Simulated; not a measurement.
# CsSbSe6, PBE: a self-consistent calculation at fixed positions

Program: an electronic-structure code (development build), plane waves with its own PAW datasets. The cell is a known structure type with other elements put in, then strained and with its atoms displaced. It was generated, and needn't be a real material.

## Input

Lengths are in Å, energies in eV and positions fractional. Keys for the starting density, mixing and convergence are left out.

```yaml
crystal:
  lattice:
    - [4.729897, 2.724991, 3.293682]
    - [-4.736771, 2.727599, 3.301387]
    - [-0.001179, -5.455748, 3.300151]
  atoms:
    - { symbol: Cs, position: [0.504415, 0.50125, 0.496343] }
    - { symbol: Sb, position: [0.00484, 0.990392, 0.980344] }
    - { symbol: Se, position: [0.177476, 0.256043, 0.886718] }
    - { symbol: Se, position: [0.912222, 0.209917, 0.235891] }
    - { symbol: Se, position: [0.253524, 0.9233, 0.212172] }
    - { symbol: Se, position: [0.76322, 0.710021, 0.087795] }
    - { symbol: Se, position: [0.099917, 0.829239, 0.740071] }
    - { symbol: Se, position: [0.689579, 0.096721, 0.788789] }
kpoints:
  mp_grid: { grid: [3, 3, 3], shift: [0.5, 0.5, 0.5] }
magnetization:
  spin_polarized: false
scf:
  occupations: { method: methfessel_paxton, width: 0.0353 }
  lower_state_search: "off"
hamiltonian:
  pseudopotentials: { kind: paw }
  xc: pbe
basis:
  ecutwfc: 420
```

## Result

- Free energy: -44957.3135 eV per cell, -5619.6642 eV per atom (its zero depends on the PAW datasets)
- Energy extrapolated to zero smearing: -44957.3134 eV per cell
- Valence electrons: 120
- k-points at the start of the run: 14
- Spin: not polarised

Electrons near each atom are the smooth valence density's integral over a sphere (radii in Å: Cs 1.40, Sb 1.40, Se 1.40). The spheres may overlap, only waves up to 11 Å⁻¹ are summed, and the values aren't ionic charges.

| Atom | Electrons |
|---|---|
| Cs 1 | 6.69 |
| Sb 2 | 15.13 |
| Se 3 | 15.29 |
| Se 4 | 15.10 |
| Se 5 | 15.19 |
| Se 6 | 14.91 |
| Se 7 | 15.68 |
| Se 8 | 14.89 |

Long-wave Fourier components of the smooth valence density, as its integral over the cell times exp(-iG·r), in electrons:

| h k l | d, Å | Re | Im |
|---|---|---|---|
| 0 1 0 | 6.316 | 37.3 | -2.39 |
| 0 0 1 | 6.308 | 36.7 | 3.31 |
| 1 0 0 | 6.305 | 32.1 | -0.66 |
| 1 -1 0 | 4.733 | 18.3 | -4.14 |
| 0 1 -1 | 4.727 | 14.9 | -5.85 |
| 1 0 -1 | 4.725 | 16.9 | 2.96 |
| 0 1 1 | 4.238 | 22.1 | 4.27 |
| 1 0 1 | 4.234 | 24.7 | 2.42 |
| 1 1 0 | 4.233 | 21.1 | -9.63 |
| 1 -1 -1 | 3.787 | 18.9 | 1.03 |
| 1 -1 1 | 3.785 | 21.0 | 0.96 |
| 1 1 -1 | 3.780 | 23.2 | -5.89 |
| 1 1 1 | 3.298 | -41.6 | -5.64 |
| 0 2 0 | 3.158 | -14.2 | -0.77 |

This state isn't known to be the ground state.
